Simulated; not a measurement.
# GaLiSi, PBE: a self-consistent calculation at fixed positions

Program: an electronic-structure code (development build), plane waves with its own PAW datasets. The cell is a known structure type with other elements put in, then strained and with its atoms displaced. It was generated, and needn't be a real material.

## Input

Lengths are in Å, energies in eV and positions fractional. Keys for the starting density, mixing and convergence are left out.

```yaml
crystal:
  lattice:
    - [-0.052583, 3.20559, 3.133616]
    - [3.005567, 0.067886, 3.013147]
    - [3.085757, 3.165311, -0.012304]
  atoms:
    - { symbol: Ga, position: [0.999017, 0.009173, 0.01144] }
    - { symbol: Li, position: [0.491304, 0.505654, 0.496832] }
    - { symbol: Si, position: [0.251077, 0.249811, 0.246223] }
kpoints:
  mp_grid: { grid: [5, 5, 5], shift: [0.0, 0.5, 0.5] }
magnetization:
  spin_polarized: false
scf:
  occupations: { method: fermi_dirac }
  lower_state_search: "off"
hamiltonian:
  pseudopotentials: { kind: paw }
  xc: pbe
basis:
  ecutwfc: 420
```

## Result

- Free energy: -4623.9412 eV per cell, -1541.3137 eV per atom (its zero depends on the PAW datasets)
- Energy extrapolated to zero smearing: -4623.9374 eV per cell
- Valence electrons: 20
- k-points at the start of the run: 63
- Spin: not polarised

Electrons near each atom are the smooth valence density's integral over a sphere (radii in Å: Ga 1.40, Li 1.40, Si 1.40). The spheres may overlap, only waves up to 11 Å⁻¹ are summed, and the values aren't ionic charges.

| Atom | Electrons |
|---|---|
| Ga 1 | 11.89 |
| Li 2 | 2.70 |
| Si 3 | 3.17 |

Long-wave Fourier components of the smooth valence density, as the integral over the cell of the density times exp(-iG·r), in electrons:

| h k l | d, Å | Re | Im |
|---|---|---|---|
| 1 0 0 | 3.662 | 7.96 | -1.78 |
| 0 0 1 | 3.600 | 7.93 | -2.41 |
| 1 1 1 | 3.578 | 7.79 | 0.35 |
| 0 1 0 | 3.476 | 7.77 | -2.02 |
| 1 0 1 | 3.150 | 9.91 | -0.48 |
| 1 1 0 | 3.076 | 9.86 | -0.43 |
| 0 1 1 | 3.070 | 9.79 | -1.25 |
| 2 1 1 | 2.240 | 9.22 | -0.73 |
| 1 0 -1 | 2.221 | 9.24 | 0.64 |
| 1 1 2 | 2.209 | 9.04 | -1.35 |
| 1 -1 0 | 2.188 | 9.09 | 0.61 |
| 0 1 -1 | 2.163 | 8.99 | 0.02 |
| 1 2 1 | 2.127 | 8.73 | -1.30 |
| 2 0 1 | 1.912 | 5.19 | -0.70 |

This state isn't known to be the ground state.
